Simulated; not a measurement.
# Te2OsSc6, a composed functional: a self-consistent calculation at fixed positions

Program: an electronic-structure code (development build), plane waves with its own PAW datasets. The cell is strained, with displaced atoms. It was generated, and needn't be a real material.

## Input

Lengths are in Å, energies in eV and positions fractional. Keys for the starting density, mixing and convergence are left out.

```yaml
crystal:
  lattice:
    - [7.658484, 0.125311, 0.109668]
    - [-3.72072, 6.622682, -0.03481]
    - [0.05556, 0.011714, 3.843971]
  atoms:
    - { symbol: Te, position: [0.321274, 0.667956, 0.003921] }
    - { symbol: Te, position: [0.653652, 0.326262, 0.986135] }
    - { symbol: Os, position: [0.989513, 0.992313, 0.51019] }
    - { symbol: Sc, position: [0.614076, 0.002467, 0.489792] }
    - { symbol: Sc, position: [0.387515, 0.387158, 0.51077] }
    - { symbol: Sc, position: [0.00293, 0.609657, 0.47743] }
    - { symbol: Sc, position: [0.234733, 0.999248, 0.991835] }
    - { symbol: Sc, position: [0.775366, 0.745603, 0.979001] }
    - { symbol: Sc, position: [0.987928, 0.220927, 0.985596] }
kpoints:
  mp_grid: { grid: [3, 3, 5], shift: [0.0, 0.0, 0.0] }
magnetization:
  spin_polarized: false
scf:
  occupations: { method: fermi_dirac }
  lower_state_search: "off"
hamiltonian:
  pseudopotentials: { kind: paw }
  xc: { exchange: r2scan, correlation: pbesol }
basis:
  ecutwfc: 500
```

## Result

- Free energy: -38290.1485 eV per cell, -4254.4609 eV per atom (its zero depends on the PAW datasets)
- Energy extrapolated to zero smearing: -38290.0108 eV per cell
- Valence electrons: 114
- k-points at the start of the run: 23
- Spin: not polarised

Electrons near each atom are the smooth valence density's integral over a sphere (radii in Å: Te 1.40, Os 1.40, Sc 1.40). The spheres may overlap, only waves up to 11 Å⁻¹ are summed, and the values aren't ionic charges.

| Atom | Electrons |
|---|---|
| Te 1 | 14.32 |
| Te 2 | 14.35 |
| Os 3 | 15.08 |
| Sc 4 | 9.46 |
| Sc 5 | 9.45 |
| Sc 6 | 9.50 |
| Sc 7 | 9.69 |
| Sc 8 | 9.71 |
| Sc 9 | 9.73 |

Long-wave Fourier components of the smooth valence density, as its integral over the cell times exp(-iG·r), in electrons:

| h k l | d, Å | Re | Im |
|---|---|---|---|
| 1 0 0 | 6.736 | 7.32 | 0.36 |
| 0 1 0 | 6.683 | 6.90 | 0.35 |
| 1 -1 0 | 6.550 | 5.80 | -2.25 |
| 1 1 0 | 3.906 | 18.9 | 7.19 |
| 0 0 1 | 3.843 | 11.2 | 2.49 |
| 2 -1 0 | 3.826 | 18.3 | 0.43 |
| 1 -2 0 | 3.797 | 15.5 | 4.96 |
| 1 0 1 | 3.379 | -9.35 | -0.98 |
| 2 0 0 | 3.368 | 2.24 | 1.36 |
| 1 -1 1 | 3.347 | -8.43 | 0.69 |
| 0 2 0 | 3.341 | 1.48 | -2.43 |
| 0 1 1 | 3.339 | -6.79 | 0.55 |
| 0 1 -1 | 3.324 | -9.97 | -1.06 |
| 1 0 -1 | 3.299 | -7.11 | -1.13 |

This state isn't known to be the ground state.
